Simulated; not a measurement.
# O2Pa2Br6, r2SCAN: a self-consistent calculation at fixed positions

Program: an electronic-structure code (development build), plane waves with its own PAW datasets. The cell is strained, with displaced atoms. It was generated, and needn't be a real material.

## Input

Lengths are in Å, energies in eV and positions fractional. Keys for the starting density, mixing and convergence are left out.

```yaml
crystal:
  lattice:
    - [-0.000258, 3.859857, -0.00102]
    - [8.444859, -1.930492, -0.009258]
    - [3.752402, 0.002003, -8.546315]
  atoms:
    - { symbol: O, position: [0.723904, 0.4691, 0.578004] }
    - { symbol: O, position: [0.263381, 0.53641, 0.420975] }
    - { symbol: Pa, position: [0.199411, 0.391306, 0.689822] }
    - { symbol: Pa, position: [0.804408, 0.61365, 0.309807] }
    - { symbol: Br, position: [0.344329, 0.64972, 0.758642] }
    - { symbol: Br, position: [0.678617, 0.340183, 0.24365] }
    - { symbol: Br, position: [0.623704, 0.239096, 0.937331] }
    - { symbol: Br, position: [0.390694, 0.771308, 0.060914] }
    - { symbol: Br, position: [0.045348, 0.099212, 0.650011] }
    - { symbol: Br, position: [0.953573, 0.909995, 0.344651] }
kpoints:
  mp_grid: { grid: [5, 3, 2], shift: [0.5, 0.0, 0.0] }
magnetization:
  spin_polarized: false
scf:
  occupations: { method: cold, width: 0.1429 }
  lower_state_search: "off"
hamiltonian:
  pseudopotentials: { kind: paw }
  xc: r2scan
basis:
  ecutwfc: 500
```

## Result

- Free energy: -45226.6026 eV per cell, -4522.6603 eV per atom (its zero depends on the PAW datasets)
- Energy extrapolated to zero smearing: -45226.6026 eV per cell
- Valence electrons: 80
- k-points at the start of the run: 16
- Spin: not polarised

Electrons near each atom are the smooth valence density's integral over a sphere (radii in Å: O 0.95, Pa 1.40, Br 1.40). The spheres may overlap, only waves up to 11 Å⁻¹ are summed, and the values aren't ionic charges.

| Atom | Electrons |
|---|---|
| O 1 | 5.84 |
| O 2 | 5.84 |
| Pa 3 | 9.86 |
| Pa 4 | 9.79 |
| Br 5 | 6.21 |
| Br 6 | 6.14 |
| Br 7 | 6.14 |
| Br 8 | 6.13 |
| Br 9 | 6.13 |
| Br 10 | 6.13 |

Long-wave Fourier components of the smooth valence density, as its integral over the cell times exp(-iG·r), in electrons:

| h k l | d, Å | Re | Im |
|---|---|---|---|
| 0 0 1 | 8.542 | -13.5 | -0.11 |
| 0 1 0 | 7.728 | -23.2 | -0.14 |
| 0 1 1 | 7.405 | 24.7 | -0.82 |
| 0 1 -1 | 4.842 | -1.26 | 0.77 |
| 0 1 2 | 4.606 | -1.49 | -0.02 |
| 0 0 2 | 4.271 | -10.8 | 0.10 |
| 0 2 1 | 4.216 | -18.7 | 1.48 |
| 0 2 0 | 3.864 | 3.70 | -0.19 |
| 1 -1 0 | 3.745 | 1.99 | 0.65 |
| 1 0 0 | 3.745 | 0.67 | 0.46 |
| 0 2 2 | 3.703 | 6.54 | 0.12 |
| 1 0 1 | 3.560 | 2.47 | -0.51 |
| 1 -1 -1 | 3.559 | 2.20 | -0.74 |
| 1 -1 1 | 3.314 | -20.1 | 0.72 |

This state isn't known to be the ground state.
